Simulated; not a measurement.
# Rh4Si4Mn4, PBE with spin-orbit coupling: a self-consistent calculation at fixed positions

Program: an electronic-structure code (development build), plane waves with its own PAW datasets. The cell is a known structure type with other elements put in, at an estimated volume. It was generated, and needn't be a real material.

## Input

Lengths are in Å, energies in eV and positions fractional. Keys for the starting density, mixing and convergence are left out.

```yaml
crystal:
  lattice:
    - [6.212722, 0.0, 0.0]
    - [0.0, 3.647148, 0.0]
    - [0.0, 0.0, 7.096495]
  atoms:
    - { symbol: Rh, position: [0.1456, 0.25, 0.5617] }
    - { symbol: Rh, position: [0.3544, 0.75, 0.0617] }
    - { symbol: Rh, position: [0.6456, 0.25, 0.9383] }
    - { symbol: Rh, position: [0.8544, 0.75, 0.4383] }
    - { symbol: Si, position: [0.7693, 0.25, 0.6284] }
    - { symbol: Si, position: [0.7307, 0.75, 0.1284] }
    - { symbol: Si, position: [0.2693, 0.25, 0.8716] }
    - { symbol: Si, position: [0.2307, 0.75, 0.3716] }
    - { symbol: Mn, position: [0.0257, 0.25, 0.1735] }
    - { symbol: Mn, position: [0.4743, 0.75, 0.6735] }
    - { symbol: Mn, position: [0.5257, 0.25, 0.3265] }
    - { symbol: Mn, position: [0.9743, 0.75, 0.8265] }
kpoints:
  mp_grid: { grid: [3, 5, 3], shift: [0.5, 0.5, 0.0] }
magnetization:
  noncollinear: true
  spin_orbit: true
scf:
  occupations: { method: methfessel_paxton, width: 0.1409 }
hamiltonian:
  pseudopotentials: { kind: paw_fr }
  xc: pbe
basis:
  ecutwfc: 420
```

## Result

- Free energy: -43760.9604 eV per cell, -3646.7467 eV per atom (its zero depends on the PAW datasets)
- Energy extrapolated to zero smearing: -43760.9592 eV per cell
- Valence electrons: 144
- k-points at the start of the run: 12
- Spin: spinor wavefunctions, with every site's spin moment under 0.01 μB

Electrons near each atom are the smooth valence density's integral over a sphere (radii in Å: Rh 1.40, Si 1.40, Mn 1.40). The spheres may overlap, only waves up to 11 Å⁻¹ are summed, and the values aren't ionic charges.

| Atom | Electrons |
|---|---|
| Rh 1 | 16.73 |
| Rh 2 | 16.73 |
| Rh 3 | 16.73 |
| Rh 4 | 16.73 |
| Si 5 | 4.10 |
| Si 6 | 4.10 |
| Si 7 | 4.10 |
| Si 8 | 4.10 |
| Mn 9 | 14.44 |
| Mn 10 | 14.44 |
| Mn 11 | 14.44 |
| Mn 12 | 14.44 |

Long-wave Fourier components of the smooth valence density, as its integral over the cell times exp(-iG·r), in electrons:

| h k l | d, Å | Re | Im |
|---|---|---|---|
| 1 0 1 | 4.675 | -8.92 | 0.00 |
| 1 0 -1 | 4.675 | -8.92 | 0.00 |
| 0 0 2 | 3.548 | 8.29 | 0.00 |
| 0 1 1 | 3.244 | -17.5 | 0.00 |
| 0 1 -1 | 3.244 | 17.5 | 0.00 |
| 2 0 0 | 3.106 | 24.4 | 0.00 |
| 1 0 2 | 3.081 | -25.3 | 0.00 |
| 1 0 -2 | 3.081 | 25.3 | 0.00 |
| 1 1 1 | 2.876 | 24.6 | 0.00 |
| 1 1 -1 | 2.876 | 24.6 | 0.00 |
| 1 -1 1 | 2.876 | -24.6 | 0.00 |
| 1 -1 -1 | 2.876 | -24.6 | 0.00 |
| 2 0 1 | 2.846 | 2.96 | 0.00 |
| 2 0 -1 | 2.846 | -2.96 | 0.00 |

This state isn't known to be the ground state.
